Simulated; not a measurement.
# Nb2P2Se2F6AuZn, a composed functional: a self-consistent calculation at fixed positions

Program: an electronic-structure code (development build), plane waves with its own PAW datasets. The cell is a stack of two films. It was generated, and needn't be a real material.

## Input

Lengths are in Å, energies in eV and positions fractional. Keys for the starting density, mixing and convergence are left out.

```yaml
crystal:
  lattice:
    - [5.030461, -0.006146, 0.003483]
    - [-2.301808, -5.31723, -0.023852]
    - [0.005434, 0.03287, 7.830636]
  atoms:
    - { symbol: Nb, position: [0.751261, 0.199846, 0.399895] }
    - { symbol: Nb, position: [0.514314, 0.63912, 0.038147] }
    - { symbol: P, position: [0.327779, 0.93345, 0.226522] }
    - { symbol: P, position: [0.884903, 0.928344, 0.240525] }
    - { symbol: Se, position: [0.347166, 0.397075, 0.368468] }
    - { symbol: Se, position: [0.902528, 0.475341, 0.106642] }
    - { symbol: F, position: [0.764843, 0.970191, 0.767893] }
    - { symbol: F, position: [0.853987, 0.452529, 0.615131] }
    - { symbol: F, position: [0.686294, 0.41034, 0.946445] }
    - { symbol: F, position: [0.343803, 0.562893, 0.502694] }
    - { symbol: F, position: [0.279269, 0.076225, 0.684684] }
    - { symbol: F, position: [0.208734, 0.510908, 0.838615] }
    - { symbol: Au, position: [0.072735, 0.288806, 0.649289] }
    - { symbol: Zn, position: [0.430523, 0.951433, 0.88134] }
kpoints:
  mp_grid: { grid: [4, 4, 3], shift: [0.0, 0.0, 0.0] }
magnetization:
  spin_polarized: false
scf:
  occupations: { method: fermi_dirac }
  lower_state_search: "off"
hamiltonian:
  pseudopotentials: { kind: paw }
  xc: { exchange: rpw86, correlation: pbe }
basis:
  ecutwfc: 420
```

## Result

- Free energy: -43177.3407 eV per cell, -3084.0958 eV per atom (its zero depends on the PAW datasets)
- Energy extrapolated to zero smearing: -43177.2576 eV per cell
- Valence electrons: 141
- k-points at the start of the run: 26
- Spin: not polarised

Electrons near each atom are the smooth valence density's integral over a sphere (radii in Å: Nb 1.40, P 1.39, Se 1.40, F 0.96, Au 1.40, Zn 1.40). The spheres may overlap, only waves up to 11 Å⁻¹ are summed, and the values aren't ionic charges.

| Atom | Electrons |
|---|---|
| Nb 1 | 11.65 |
| Nb 2 | 11.65 |
| P 3 | 4.73 |
| P 4 | 4.90 |
| Se 5 | 17.50 |
| Se 6 | 16.23 |
| F 7 | 6.75 |
| F 8 | 6.93 |
| F 9 | 6.99 |
| F 10 | 7.31 |
| F 11 | 6.77 |
| F 12 | 6.85 |
| Au 13 | 19.29 |
| Zn 14 | 11.71 |

Long-wave Fourier components of the smooth valence density, as its integral over the cell times exp(-iG·r), in electrons:

| h k l | d, Å | Re | Im |
|---|---|---|---|
| 0 0 1 | 7.830 | -1.58 | 8.64 |
| 0 1 0 | 5.320 | -26.9 | -25.7 |
| 1 0 0 | 4.619 | -1.65 | -4.79 |
| 1 -1 0 | 4.474 | -11.0 | 22.5 |
| 0 1 -1 | 4.418 | -6.07 | 12.9 |
| 0 1 1 | 4.383 | 3.82 | 39.7 |
| 1 0 -1 | 3.982 | -18.9 | 6.16 |
| 1 0 1 | 3.975 | -0.97 | 20.3 |
| 0 0 2 | 3.915 | 1.77 | -0.86 |
| 1 -1 1 | 3.893 | -22.9 | -19.8 |
| 1 -1 -1 | 3.876 | -3.41 | -10.2 |
| 0 1 -2 | 3.166 | -21.1 | -6.32 |
| 0 1 2 | 3.141 | -23.8 | 17.1 |
| 1 0 -2 | 2.990 | -19.8 | 38.0 |

This state isn't known to be the ground state.
